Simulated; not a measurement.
# Se16Hg3SnIn8, PBE: a self-consistent calculation at fixed positions

Program: an electronic-structure code (development build), plane waves with its own PAW datasets. The cell is a crystal's, with a point defect. It was generated, and needn't be a real material.

## Input

Lengths are in Å, energies in eV and positions fractional. Keys for the starting density, mixing and convergence are left out.

```yaml
crystal:
  lattice:
    - [-3.275111, 8.930431, 5.751765]
    - [8.543362, -3.281275, 5.571724]
    - [3.119449, 3.125612, -6.04586]
  atoms:
    - { symbol: Se, position: [0.176938, 0.195814, 0.118802] }
    - { symbol: Se, position: [0.175306, 0.688835, 0.586217] }
    - { symbol: Se, position: [0.679364, 0.216317, 0.61009] }
    - { symbol: Se, position: [0.690861, 0.7121, 0.122411] }
    - { symbol: Se, position: [0.296042, 0.052049, 0.624397] }
    - { symbol: Se, position: [0.300614, 0.562014, 0.121723] }
    - { symbol: Se, position: [0.790694, 0.067004, 0.114311] }
    - { symbol: Se, position: [0.807071, 0.528106, 0.606168] }
    - { symbol: Se, position: [0.456639, 0.436811, 0.619025] }
    - { symbol: Se, position: [0.456691, 0.93185, 0.120327] }
    - { symbol: Se, position: [0.963363, 0.446764, 0.119305] }
    - { symbol: Se, position: [0.939932, 0.937319, 0.608691] }
    - { symbol: Se, position: [0.070547, 0.317199, 0.671664] }
    - { symbol: Se, position: [0.054895, 0.818579, 0.155834] }
    - { symbol: Se, position: [0.573874, 0.314726, 0.155403] }
    - { symbol: Se, position: [0.562848, 0.808712, 0.668641] }
    - { symbol: Hg, position: [0.99346, 0.006945, 0.987456] }
    - { symbol: Hg, position: [0.984139, 0.486508, 0.494833] }
    - { symbol: Sn, position: [0.493426, 0.989346, 0.469822] }
    - { symbol: Hg, position: [0.504457, 0.494664, 0.004625] }
    - { symbol: In, position: [0.372311, 0.108609, 0.964516] }
    - { symbol: In, position: [0.372748, 0.618197, 0.493064] }
    - { symbol: In, position: [0.873824, 0.116351, 0.494106] }
    - { symbol: In, position: [0.863171, 0.616022, 0.001518] }
    - { symbol: In, position: [0.24703, 0.239013, 0.493557] }
    - { symbol: In, position: [0.245965, 0.741867, 0.998011] }
    - { symbol: In, position: [0.757746, 0.258127, 0.00183] }
    - { symbol: In, position: [0.731876, 0.753317, 0.501928] }
kpoints:
  mp_grid: { grid: [2, 2, 3], shift: [0.5, 0.5, 0.0] }
magnetization:
  spin_polarized: false
scf:
  occupations: { method: fermi_dirac }
  lower_state_search: "off"
hamiltonian:
  pseudopotentials: { kind: paw }
  xc: pbe
total_charge: 2
basis:
  ecutwfc: 420
```

## Result

- Free energy: -179776.4337 eV per cell, -6420.5869 eV per atom (its zero depends on the PAW datasets)
- Energy extrapolated to zero smearing: -179776.3724 eV per cell
- Valence electrons: 432
- k-points at the start of the run: 6
- Spin: not polarised

Electrons near each atom are the smooth valence density's integral over a sphere (radii in Å: Se 1.40, Hg 1.40, Sn 1.40, In 1.40). The spheres may overlap, only waves up to 11 Å⁻¹ are summed, and the values aren't ionic charges.

| Atom | Electrons |
|---|---|
| Se 1 | 14.99 |
| Se 2 | 14.92 |
| Se 3 | 14.86 |
| Se 4 | 14.97 |
| Se 5 | 15.07 |
| Se 6 | 15.02 |
| Se 7 | 15.02 |
| Se 8 | 14.97 |
| Se 9 | 14.96 |
| Se 10 | 15.03 |
| Se 11 | 15.00 |
| Se 12 | 15.04 |
| Se 13 | 14.91 |
| Se 14 | 14.91 |
| Se 15 | 14.94 |
| Se 16 | 14.98 |
| Hg 17 | 18.62 |
| Hg 18 | 18.72 |
| Sn 19 | 12.11 |
| Hg 20 | 18.57 |
| In 21 | 11.43 |
| In 22 | 11.51 |
| In 23 | 11.45 |
| In 24 | 11.47 |
| In 25 | 11.43 |
| In 26 | 11.41 |
| In 27 | 11.50 |
| In 28 | 11.40 |

Long-wave Fourier components of the smooth valence density, as its integral over the cell times exp(-iG·r), in electrons:

| h k l | d, Å | Re | Im |
|---|---|---|---|
| 1 0 0 | 10.481 | 7.06 | 5.57 |
| 0 1 0 | 10.080 | -8.51 | -3.23 |
| 1 -1 0 | 8.491 | 1.64 | 2.71 |
| 0 0 1 | 7.054 | 4.57 | -4.05 |
| 1 0 -1 | 6.728 | -7.48 | 1.41 |
| 0 1 -1 | 6.693 | 2.21 | -0.26 |
| 1 1 0 | 6.452 | 6.93 | -7.07 |
| 1 1 -1 | 5.833 | 28.4 | 1.48 |
| 1 -1 1 | 5.466 | 20.0 | -13.3 |
| 1 -1 -1 | 5.386 | 17.5 | -26.3 |
| 2 -1 0 | 5.263 | -4.12 | -0.30 |
| 1 0 1 | 5.248 | -2.98 | 0.86 |
| 2 0 0 | 5.241 | 20.4 | 22.9 |
| 0 1 1 | 5.160 | 14.0 | 0.78 |

This state isn't known to be the ground state.
